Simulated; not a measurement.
# O4Li2Fe2, r2SCAN +U: a self-consistent calculation at fixed positions

Program: an electronic-structure code (development build), plane waves with its own PAW datasets. The cell is a known structure type with other elements put in, at an estimated volume. It was generated, and needn't be a real material.

## Input

Lengths are in Å, energies in eV and positions fractional. Keys for the starting density, mixing and convergence are left out.

```yaml
crystal:
  lattice:
    - [2.62656611, 0.0, 0.0]
    - [0.0, 5.82272692, 0.0]
    - [0.0, 0.0, 4.39598429]
  atoms:
    - { symbol: O, position: [0.25, 0.172, 0.75] }
    - { symbol: O, position: [0.75, 0.828, 0.25] }
    - { symbol: Li, position: [0.25, 0.133, 0.25] }
    - { symbol: Li, position: [0.75, 0.867, 0.75] }
    - { symbol: O, position: [0.25, 0.582, 0.75] }
    - { symbol: O, position: [0.75, 0.418, 0.25] }
    - { symbol: Fe, position: [0.25, 0.6265, 0.25] }
    - { symbol: Fe, position: [0.75, 0.3735, 0.75] }
kpoints:
  mp_grid: { grid: [7, 3, 4], shift: [0.5, 0.5, 0.5] }
magnetization:
  spin_polarized: true
scf:
  occupations: { method: cold, width: 0.0183 }
hamiltonian:
  pseudopotentials: { kind: paw }
  xc: r2scan
  hubbard:
    projectors: all-electron-ortho-atomic
    sites: [{ species: Fe, l: d, u_eff: 1.37 }]
basis:
  ecutwfc: 500
```

## Result

- Free energy: -11657.0491 eV per cell, -1457.1311 eV per atom (its zero depends on the PAW datasets)
- Energy extrapolated to zero smearing: -11657.0491 eV per cell
- Valence electrons: 62
- k-points at the start of the run: 42 (the crystal's symmetry wasn't imposed)
- Spin: collinear
- Total spin moment of the cell: about 0.0 μB

Electrons near each atom are the smooth valence density's integral over a sphere (radii in Å: O 0.95, Li 1.40, Fe 1.40). The spheres may overlap, only waves up to 11 Å⁻¹ are summed, and the values aren't ionic charges. The spin moments are the program's own, from other spheres that don't overlap.

| Atom | Electrons | Spin moment, μB |
|---|---|---|
| O 1 | 5.89 | -0.08 |
| O 2 | 5.89 | 0.08 |
| Li 3 | 3.12 | 0.00 |
| Li 4 | 3.12 | 0.00 |
| O 5 | 5.91 | 0.04 |
| O 6 | 5.91 | -0.04 |
| Fe 7 | 17.70 | 2.33 |
| Fe 8 | 17.70 | -2.33 |

Long-wave Fourier components of the smooth valence density, as the integral over the cell of the density times exp(-iG·r), in electrons:

| h k l | d, Å | Re | Im |
|---|---|---|---|
| 0 1 0 | 5.823 | -21.1 | 0.00 |
| 0 1 1 | 3.508 | 18.2 | 0.00 |
| 0 1 -1 | 3.508 | -18.2 | 0.00 |
| 0 2 0 | 2.911 | -1.20 | 0.00 |
| 0 2 1 | 2.427 | -10.1 | 0.00 |
| 0 2 -1 | 2.427 | 10.1 | 0.00 |
| 1 1 0 | 2.394 | 8.60 | -0.04 |
| 1 -1 0 | 2.394 | -8.60 | 0.04 |
| 1 0 1 | 2.255 | -7.66 | 0.00 |
| 1 0 -1 | 2.255 | 7.66 | 0.00 |
| 0 0 2 | 2.198 | -35.0 | 0.00 |
| 1 1 1 | 2.103 | 7.69 | 0.04 |
| 1 1 -1 | 2.103 | -7.69 | -0.04 |
| 1 -1 1 | 2.103 | 7.69 | 0.04 |

This state isn't known to be the ground state.
